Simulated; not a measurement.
# Bi2O2Br2, PBE: a self-consistent calculation at fixed positions

Program: an electronic-structure code (development build), plane waves with its own PAW datasets. The cell is strained, with displaced atoms. It was generated, and needn't be a real material.

## Input

Lengths are in Å, energies in eV and positions fractional. Keys for the starting density, mixing and convergence are left out.

```yaml
crystal:
  lattice:
    - [3.877157, -0.030617, -0.011692]
    - [-0.030617, 3.920869, -0.015131]
    - [-0.024189, -0.031304, 7.93518]
  atoms:
    - { symbol: Bi, position: [0.999085, 0.483692, 0.165919] }
    - { symbol: Bi, position: [0.46474, 0.955124, 0.842008] }
    - { symbol: O, position: [0.972738, 0.997084, 0.009098] }
    - { symbol: O, position: [0.448492, 0.53467, 0.974791] }
    - { symbol: Br, position: [0.941238, 0.491123, 0.664722] }
    - { symbol: Br, position: [0.493046, 0.99057, 0.371827] }
kpoints:
  mp_grid: { grid: [5, 5, 3], shift: [0.5, 0.5, 0.5] }
magnetization:
  spin_polarized: false
scf:
  occupations: { method: fermi_dirac }
  lower_state_search: "off"
hamiltonian:
  pseudopotentials: { kind: paw }
  xc: pbe
basis:
  ecutwfc: 420
```

## Result

- Free energy: -31495.1357 eV per cell, -5249.1893 eV per atom (its zero depends on the PAW datasets)
- Energy extrapolated to zero smearing: -31495.1357 eV per cell
- Valence electrons: 56
- k-points at the start of the run: 38
- Spin: not polarised

Electrons near each atom are the smooth valence density's integral over a sphere (radii in Å: Bi 1.40, O 0.95, Br 1.40). The spheres may overlap, only waves up to 11 Å⁻¹ are summed, and the values aren't ionic charges.

| Atom | Electrons |
|---|---|
| Bi 1 | 12.57 |
| Bi 2 | 12.85 |
| O 3 | 5.65 |
| O 4 | 5.73 |
| Br 5 | 6.13 |
| Br 6 | 6.06 |

Long-wave Fourier components of the smooth valence density, as its integral over the cell times exp(-iG·r), in electrons:

| h k l | d, Å | Re | Im |
|---|---|---|---|
| 0 0 1 | 7.935 | 18.0 | 1.15 |
| 0 0 2 | 3.967 | -1.18 | 1.99 |
| 0 1 0 | 3.920 | -0.20 | 2.92 |
| 1 0 0 | 3.877 | 0.15 | -1.52 |
| 0 1 -1 | 3.526 | 2.40 | -6.20 |
| 0 1 1 | 3.504 | -2.94 | 10.1 |
| 1 0 -1 | 3.492 | -0.02 | 8.26 |
| 1 0 1 | 3.475 | 1.49 | -12.8 |
| 0 1 -2 | 2.800 | 5.01 | -14.9 |
| 1 0 -2 | 2.781 | -4.25 | 18.5 |
| 1 -1 0 | 2.779 | -11.3 | 3.21 |
| 0 1 2 | 2.778 | -0.91 | 15.9 |
| 1 0 2 | 2.764 | 1.54 | -19.1 |
| 1 1 0 | 2.735 | -9.40 | -4.13 |

This state isn't known to be the ground state.
